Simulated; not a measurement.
# Ge4F8, PBE: a self-consistent calculation at fixed positions

Program: an electronic-structure code (development build), plane waves with its own PAW datasets. The cell is disordered. It was generated, and needn't be a real material.

## Input

Lengths are in Å, energies in eV and positions fractional. Keys for the starting density, mixing and convergence are left out.

```yaml
crystal:
  lattice:
    - [6.629021, -0.248495, -0.716352]
    - [0.030152, 6.458426, 0.466632]
    - [0.213869, -0.658885, 4.787548]
  atoms:
    - { symbol: Ge, position: [0.278877, 0.686848, 0.079114] }
    - { symbol: Ge, position: [0.700647, 0.858474, 0.377528] }
    - { symbol: Ge, position: [0.12143, 0.15448, 0.024117] }
    - { symbol: Ge, position: [0.37953, 0.372452, 0.551288] }
    - { symbol: F, position: [0.72682, 0.045475, 0.895911] }
    - { symbol: F, position: [0.018324, 0.613449, 0.471095] }
    - { symbol: F, position: [0.534266, 0.284681, 0.055371] }
    - { symbol: F, position: [0.930833, 0.793539, 0.837542] }
    - { symbol: F, position: [0.946169, 0.199977, 0.514801] }
    - { symbol: F, position: [0.630169, 0.655937, 0.838628] }
    - { symbol: F, position: [0.395536, 0.970033, 0.710086] }
    - { symbol: F, position: [0.805809, 0.485267, 0.13713] }
kpoints:
  mp_grid: { grid: [3, 3, 4], shift: [0.5, 0.5, 0.0] }
magnetization:
  spin_polarized: false
scf:
  occupations: { method: fermi_dirac }
  lower_state_search: "off"
hamiltonian:
  pseudopotentials: { kind: paw }
  xc: pbe
basis:
  ecutwfc: 420
```

## Result

- Free energy: -23632.0715 eV per cell, -1969.3393 eV per atom (its zero depends on the PAW datasets)
- Energy extrapolated to zero smearing: -23631.9506 eV per cell
- Valence electrons: 112
- k-points at the start of the run: 19
- Spin: not polarised

Electrons near each atom are the smooth valence density's integral over a sphere (radii in Å: Ge 1.40, F 0.96). The spheres may overlap, only waves up to 11 Å⁻¹ are summed, and the values aren't ionic charges.

| Atom | Electrons |
|---|---|
| Ge 1 | 12.15 |
| Ge 2 | 11.92 |
| Ge 3 | 12.05 |
| Ge 4 | 12.07 |
| F 5 | 6.52 |
| F 6 | 6.50 |
| F 7 | 6.51 |
| F 8 | 6.52 |
| F 9 | 6.53 |
| F 10 | 6.53 |
| F 11 | 6.56 |
| F 12 | 6.46 |

Long-wave Fourier components of the smooth valence density, as its integral over the cell times exp(-iG·r), in electrons:

| h k l | d, Å | Re | Im |
|---|---|---|---|
| 1 0 0 | 6.655 | -2.06 | 1.95 |
| 0 1 0 | 6.456 | 1.31 | 4.10 |
| 0 0 1 | 4.819 | 10.2 | 1.98 |
| 1 -1 0 | 4.739 | 13.0 | 7.36 |
| 1 1 0 | 4.535 | -6.27 | 7.37 |
| 1 0 -1 | 4.019 | -0.92 | 0.73 |
| 0 1 -1 | 3.991 | 3.24 | -6.78 |
| 1 0 1 | 3.796 | 2.34 | -8.30 |
| 0 1 1 | 3.744 | 5.05 | 9.18 |
| 1 1 -1 | 3.457 | 17.5 | -11.0 |
| 1 -1 1 | 3.390 | 0.67 | -0.97 |
| 1 -1 -1 | 3.368 | -7.59 | -13.2 |
| 2 0 0 | 3.327 | -6.27 | 4.04 |
| 0 2 0 | 3.228 | -13.0 | -5.38 |

This state isn't known to be the ground state.
